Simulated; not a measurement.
# Cu4F8, a composed functional: a self-consistent calculation at fixed positions

Program: an electronic-structure code (development build), plane waves with its own PAW datasets. The cell is strained, with displaced atoms. It was generated, and needn't be a real material.

## Input

Lengths are in Å, energies in eV and positions fractional. Keys for the starting density, mixing and convergence are left out.

```yaml
crystal:
  lattice:
    - [2.748207, -0.032554, -4.524757]
    - [-0.046662, 4.502496, 0.00424]
    - [3.711566, -0.035033, 4.461336]
  atoms:
    - { symbol: Cu, position: [0.991823, 0.003619, 0.97939] }
    - { symbol: Cu, position: [0.492752, 0.956104, 0.481548] }
    - { symbol: Cu, position: [0.94837, 0.517532, 0.468219] }
    - { symbol: Cu, position: [0.485179, 0.44151, 0.966056] }
    - { symbol: F, position: [0.320911, 0.328334, 0.618151] }
    - { symbol: F, position: [0.874949, 0.315469, 0.192876] }
    - { symbol: F, position: [0.125401, 0.77966, 0.340638] }
    - { symbol: F, position: [0.672195, 0.770969, 0.90348] }
    - { symbol: F, position: [0.16721, 0.667277, 0.909783] }
    - { symbol: F, position: [0.621561, 0.739051, 0.347905] }
    - { symbol: F, position: [0.289209, 0.228083, 0.108136] }
    - { symbol: F, position: [0.867197, 0.221483, 0.650384] }
kpoints:
  mp_grid: { grid: [4, 4, 4], shift: [0.5, 0.5, 0.5] }
magnetization:
  spin_polarized: false
scf:
  occupations: { method: fermi_dirac }
  lower_state_search: "off"
hamiltonian:
  pseudopotentials: { kind: paw }
  xc: { exchange: r2scan, correlation: pbe }
basis:
  ecutwfc: 500
```

## Result

- Free energy: -32994.7034 eV per cell, -2749.5586 eV per atom (its zero depends on the PAW datasets)
- Energy extrapolated to zero smearing: -32994.5837 eV per cell
- Valence electrons: 132
- k-points at the start of the run: 32
- Spin: not polarised

Electrons near each atom are the smooth valence density's integral over a sphere (radii in Å: Cu 1.40, F 0.96). The spheres may overlap, only waves up to 11 Å⁻¹ are summed, and the values aren't ionic charges.

| Atom | Electrons |
|---|---|
| Cu 1 | 19.17 |
| Cu 2 | 19.74 |
| Cu 3 | 19.69 |
| Cu 4 | 19.20 |
| F 5 | 6.75 |
| F 6 | 6.81 |
| F 7 | 6.78 |
| F 8 | 6.76 |
| F 9 | 6.77 |
| F 10 | 7.01 |
| F 11 | 6.83 |
| F 12 | 6.77 |

Long-wave Fourier components of the smooth valence density, as its integral over the cell times exp(-iG·r), in electrons:

| h k l | d, Å | Re | Im |
|---|---|---|---|
| 0 0 1 | 5.488 | 2.28 | -3.65 |
| 1 0 0 | 5.006 | 3.81 | 1.06 |
| 0 1 0 | 4.502 | -4.55 | 0.42 |
| 1 0 -1 | 4.498 | 0.55 | -2.72 |
| 0 1 -1 | 3.510 | -4.61 | -7.24 |
| 0 1 1 | 3.452 | 5.58 | -8.82 |
| 1 -1 0 | 3.376 | 3.35 | 1.46 |
| 1 1 0 | 3.319 | -3.96 | -2.18 |
| 1 0 1 | 3.214 | 2.55 | -10.0 |
| 1 -1 -1 | 3.184 | 60.2 | -11.6 |
| 1 1 -1 | 3.179 | 59.3 | 4.89 |
| 1 0 -2 | 2.824 | 0.00 | 0.17 |
| 0 0 2 | 2.744 | 48.3 | 18.4 |
| 1 -1 1 | 2.642 | 44.5 | 9.11 |

This state isn't known to be the ground state.
